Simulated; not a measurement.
# Li4Ge2Au2B, r2SCAN: a self-consistent calculation at fixed positions

Program: an electronic-structure code (development build), plane waves with its own PAW datasets. The cell is a crystal's, with a point defect. It was generated, and needn't be a real material.

## Input

Lengths are in Å, energies in eV and positions fractional. Keys for the starting density, mixing and convergence are left out.

```yaml
crystal:
  lattice:
    - [-3.218942, 0.001981, 3.20758]
    - [3.234156, -0.018881, 3.222795]
    - [-0.020862, 6.438195, -0.0169]
  atoms:
    - { symbol: Li, position: [0.003396, 0.49939, 0.254286] }
    - { symbol: Li, position: [0.49423, 0.014214, 0.751148] }
    - { symbol: Li, position: [0.000302, 0.002285, 0.504106] }
    - { symbol: Li, position: [0.490368, 0.48839, 0.992995] }
    - { symbol: Ge, position: [0.999639, 0.002684, 0.996747] }
    - { symbol: Ge, position: [0.503373, 0.507406, 0.501777] }
    - { symbol: Au, position: [0.005296, 0.497093, 0.742528] }
    - { symbol: Au, position: [0.498289, 0.005312, 0.251558] }
    - { symbol: B, position: [0.342398, 0.15382, 0.996051] }
kpoints:
  mp_grid: { grid: [4, 4, 3], shift: [0.0, 0.5, 0.5] }
magnetization:
  spin_polarized: false
scf:
  occupations: { method: fermi_dirac }
  lower_state_search: "off"
hamiltonian:
  pseudopotentials: { kind: paw }
  xc: r2scan
basis:
  ecutwfc: 500
```

## Result

- Free energy: -35908.0024 eV per cell, -3989.7780 eV per atom (its zero depends on the PAW datasets)
- Energy extrapolated to zero smearing: -35907.9528 eV per cell
- Valence electrons: 81
- k-points at the start of the run: 24
- Spin: not polarised

Electrons near each atom are the smooth valence density's integral over a sphere (radii in Å: Li 1.40, Ge 1.40, Au 1.40, B 1.15). The spheres may overlap, only waves up to 11 Å⁻¹ are summed, and the values aren't ionic charges.

| Atom | Electrons |
|---|---|
| Li 1 | 2.62 |
| Li 2 | 3.12 |
| Li 3 | 2.72 |
| Li 4 | 3.38 |
| Ge 5 | 13.38 |
| Ge 6 | 12.79 |
| Au 7 | 17.86 |
| Au 8 | 18.10 |
| B 9 | 3.61 |

Long-wave Fourier components of the smooth valence density, as its integral over the cell times exp(-iG·r), in electrons:

| h k l | d, Å | Re | Im |
|---|---|---|---|
| 0 0 1 | 6.438 | 1.58 | 0.71 |
| 0 1 0 | 4.566 | 1.21 | -2.74 |
| 1 0 0 | 4.544 | -1.30 | -2.53 |
| 0 1 -1 | 3.739 | 19.1 | 20.9 |
| 1 0 1 | 3.714 | 16.2 | 21.4 |
| 1 0 -1 | 3.711 | 15.3 | -25.3 |
| 0 1 1 | 3.710 | 19.1 | -25.6 |
| 1 -1 0 | 3.227 | -4.05 | -1.29 |
| 0 0 2 | 3.219 | -3.00 | -0.35 |
| 1 1 0 | 3.215 | -6.39 | 0.03 |
| 1 -1 1 | 2.892 | 0.62 | -1.11 |
| 1 1 -1 | 2.882 | -0.66 | 0.42 |
| 1 -1 -1 | 2.877 | 1.97 | -1.86 |
| 1 1 1 | 2.870 | -0.70 | 1.09 |

This state isn't known to be the ground state.
